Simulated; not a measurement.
# Te2Cu2, r2SCANh: a self-consistent calculation at fixed positions

Program: an electronic-structure code (development build), plane waves with its own PAW datasets. The cell is a known structure type with other elements put in, at an estimated volume. It was generated, and needn't be a real material.

## Input

Lengths are in Å, energies in eV and positions fractional. Keys for the starting density, mixing and convergence are left out.

```yaml
crystal:
  lattice:
    - [0.0, 3.856046, 0.0]
    - [3.340706, -1.928023, 0.0]
    - [-1.110993, 1.928023, -6.482897]
  atoms:
    - { symbol: Te, position: [0.598, 0.902, 0.706], spin: 0.0 }
    - { symbol: Te, position: [0.402, 0.098, 0.294], spin: 0.0 }
    - { symbol: Cu, position: [0.87, 0.629, 0.889], spin: 1.0 }
    - { symbol: Cu, position: [0.13, 0.371, 0.111], spin: 1.0 }
kpoints:
  mp_grid: { grid: [3, 3, 2], shift: [0, 0, 0] }
magnetization:
  spin_polarized: true
scf:
  occupations: { method: fermi_dirac }
hamiltonian:
  pseudopotentials: { kind: paw }
  xc: r2scanh
basis:
  ecutwfc: 500
```

## Result

The hybrid ran on the mesh above. Its free energy and density were then corrected to a 6×6×3 mesh, by adding the change that an r2SCAN run showed between the two meshes.

- Free energy: -27249.8635 eV per cell, -6812.4659 eV per atom (its zero depends on the PAW datasets)
- Valence electrons: 70
- k-points at the start of the run: 10
- Spin: collinear, with every site's spin moment under 0.01 μB

Electrons near each atom are the smooth valence density's integral over a sphere (radii in Å: Te 1.40, Cu 1.40). The spheres may overlap, only waves up to 11 Å⁻¹ are summed, and the values aren't ionic charges.

| Atom | Electrons |
|---|---|
| Te 1 | 14.14 |
| Te 2 | 14.14 |
| Cu 3 | 18.69 |
| Cu 4 | 18.69 |

Long-wave Fourier components of the smooth valence density, as the integral over the cell of the density times exp(-iG·r), in electrons:

| h k l | d, Å | Re | Im |
|---|---|---|---|
| 0 0 1 | 6.483 | 19.6 | 0.00 |
| 0 1 0 | 3.293 | -4.42 | 0.00 |
| 1 0 0 | 3.292 | 4.28 | 0.00 |
| 1 -1 1 | 3.292 | 4.26 | 0.00 |
| 0 0 2 | 3.241 | -11.8 | 0.00 |
| 0 1 -1 | 3.159 | 4.67 | 0.00 |
| 1 0 1 | 3.159 | -4.86 | 0.00 |
| 1 -1 0 | 3.159 | -4.87 | 0.00 |
| 0 1 1 | 2.754 | -41.3 | 0.00 |
| 1 0 -1 | 2.753 | 41.2 | 0.00 |
| 1 -1 2 | 2.753 | 41.2 | 0.00 |
| 1 0 2 | 2.534 | -0.22 | 0.00 |
| 1 -1 -1 | 2.534 | -0.19 | 0.00 |
| 0 1 -2 | 2.534 | 0.08 | 0.00 |

This state isn't known to be the ground state.
